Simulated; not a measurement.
# O8H4P2Cs2, PBE: a self-consistent calculation at fixed positions

Program: an electronic-structure code (development build), plane waves with its own PAW datasets. The cell is strained, with displaced atoms. It was generated, and needn't be a real material.

## Input

Lengths are in Å, energies in eV and positions fractional. Keys for the starting density, mixing and convergence are left out.

```yaml
crystal:
  lattice:
    - [8.105242, -0.072129, -0.004412]
    - [-0.05819, 6.560511, -0.133051]
    - [-1.52507, -0.083346, 4.815398]
  atoms:
    - { symbol: O, position: [0.320895, 0.757958, 0.841354] }
    - { symbol: O, position: [0.677765, 0.247086, 0.157927] }
    - { symbol: H, position: [0.355419, 0.746174, 0.195536] }
    - { symbol: H, position: [0.646517, 0.246698, 0.795761] }
    - { symbol: P, position: [0.241223, 0.748571, 0.527628] }
    - { symbol: P, position: [0.761912, 0.249683, 0.463319] }
    - { symbol: O, position: [0.388663, 0.75464, 0.394079] }
    - { symbol: O, position: [0.616065, 0.249021, 0.606485] }
    - { symbol: H, position: [0.996065, 0.498341, 0.506012] }
    - { symbol: H, position: [0.996852, 0.991433, 0.500097] }
    - { symbol: O, position: [0.119425, 0.552707, 0.417886] }
    - { symbol: O, position: [0.870965, 0.055582, 0.581695] }
    - { symbol: O, position: [0.876344, 0.446271, 0.585056] }
    - { symbol: O, position: [0.130801, 0.947646, 0.419923] }
    - { symbol: Cs, position: [0.267469, 0.248302, 0.046148] }
    - { symbol: Cs, position: [0.731596, 0.752807, 0.960623] }
kpoints:
  mp_grid: { grid: [3, 3, 4], shift: [0.5, 0.0, 0.5] }
magnetization:
  spin_polarized: false
scf:
  occupations: { method: fermi_dirac, width: 0.095 }
  lower_state_search: "off"
hamiltonian:
  pseudopotentials: { kind: paw }
  xc: pbe
basis:
  ecutwfc: 420
```

## Result

- Free energy: -17464.7005 eV per cell, -1091.5438 eV per atom (its zero depends on the PAW datasets)
- Energy extrapolated to zero smearing: -17464.7005 eV per cell
- Valence electrons: 80
- k-points at the start of the run: 18
- Spin: not polarised

Electrons near each atom are the smooth valence density's integral over a sphere (radii in Å: O 0.95, H 0.66, P 1.39, Cs 1.40). The spheres may overlap, only waves up to 11 Å⁻¹ are summed, and the values aren't ionic charges.

| Atom | Electrons |
|---|---|
| O 1 | 5.88 |
| O 2 | 5.91 |
| H 3 | 1.07 |
| H 4 | 1.20 |
| P 5 | 9.29 |
| P 6 | 9.53 |
| O 7 | 6.07 |
| O 8 | 6.10 |
| H 9 | 0.76 |
| H 10 | 0.66 |
| O 11 | 5.88 |
| O 12 | 5.86 |
| O 13 | 5.91 |
| O 14 | 5.83 |
| Cs 15 | 6.68 |
| Cs 16 | 6.68 |

Long-wave Fourier components of the smooth valence density, as its integral over the cell times exp(-iG·r), in electrons:

| h k l | d, Å | Re | Im |
|---|---|---|---|
| 1 0 0 | 7.723 | 2.14 | 0.19 |
| 0 1 0 | 6.556 | 0.77 | -0.13 |
| 1 -1 0 | 5.071 | -18.9 | -0.12 |
| 1 1 0 | 4.928 | 17.4 | -0.50 |
| 0 0 1 | 4.812 | -17.6 | -0.17 |
| 1 0 -1 | 4.787 | -6.19 | -0.20 |
| 0 1 -1 | 3.956 | 1.39 | 0.08 |
| 1 1 -1 | 3.907 | -18.2 | -0.04 |
| 2 0 0 | 3.862 | -17.7 | -0.02 |
| 1 -1 -1 | 3.826 | 18.1 | 0.28 |
| 0 1 1 | 3.806 | -1.04 | 0.12 |
| 1 0 1 | 3.621 | -16.8 | 0.08 |
| 2 0 -1 | 3.589 | -0.39 | -0.05 |
| 2 -1 0 | 3.370 | 8.43 | -0.15 |

This state isn't known to be the ground state.
